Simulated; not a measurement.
# ClSn3, r2SCAN: a self-consistent calculation at fixed positions

Program: an electronic-structure code (development build), plane waves with its own PAW datasets. The cell is a known structure type with other elements put in, then strained and with its atoms displaced. It was generated, and needn't be a real material.

## Input

Lengths are in Å, energies in eV and positions fractional. Keys for the starting density, mixing and convergence are left out.

```yaml
crystal:
  lattice:
    - [4.19926, 0.004131, -0.007223]
    - [0.004131, 4.190039, 5.1e-05]
    - [-0.007223, 5.1e-05, 4.198353]
  atoms:
    - { symbol: Cl, position: [0.008509, 0.955233, 0.985268] }
    - { symbol: Sn, position: [0.062244, 0.525976, 0.526201] }
    - { symbol: Sn, position: [0.499657, 0.960551, 0.491357] }
    - { symbol: Sn, position: [0.470034, 0.523654, 0.113213] }
kpoints:
  mp_grid: { grid: [4, 4, 4], shift: [0.5, 0.0, 0.0] }
magnetization:
  spin_polarized: false
scf:
  occupations: { method: methfessel_paxton, width: 0.0157 }
  lower_state_search: "off"
hamiltonian:
  pseudopotentials: { kind: paw }
  xc: r2scan
basis:
  ecutwfc: 500
```

## Result

- Free energy: -19193.6532 eV per cell, -4798.4133 eV per atom (its zero depends on the PAW datasets)
- Energy extrapolated to zero smearing: -19193.6532 eV per cell
- Valence electrons: 49
- k-points at the start of the run: 32
- Spin: not polarised

Electrons near each atom are the smooth valence density's integral over a sphere (radii in Å: Cl 1.28, Sn 1.40). The spheres may overlap, only waves up to 11 Å⁻¹ are summed, and the values aren't ionic charges.

| Atom | Electrons |
|---|---|
| Cl 1 | 6.40 |
| Sn 2 | 12.63 |
| Sn 3 | 12.65 |
| Sn 4 | 12.72 |

Long-wave Fourier components of the smooth valence density, as its integral over the cell times exp(-iG·r), in electrons:

| h k l | d, Å | Re | Im |
|---|---|---|---|
| 1 0 0 | 4.199 | -6.06 | -6.13 |
| 0 0 1 | 4.198 | -7.79 | -5.12 |
| 0 1 0 | 4.190 | -5.68 | 7.05 |
| 1 0 -1 | 2.974 | -1.36 | -5.45 |
| 1 1 0 | 2.969 | -3.21 | 3.35 |
| 0 1 1 | 2.966 | -2.03 | 2.35 |
| 0 1 -1 | 2.966 | -3.28 | -5.18 |
| 1 0 1 | 2.964 | -2.30 | 8.87 |
| 1 -1 0 | 2.963 | -4.75 | 5.35 |
| 1 1 -1 | 2.427 | 19.8 | 3.59 |
| 1 -1 -1 | 2.424 | 18.4 | 2.33 |
| 1 1 1 | 2.421 | 18.7 | -5.66 |
| 1 -1 1 | 2.418 | 21.1 | -6.71 |
| 2 0 0 | 2.100 | 16.3 | -1.97 |

This state isn't known to be the ground state.
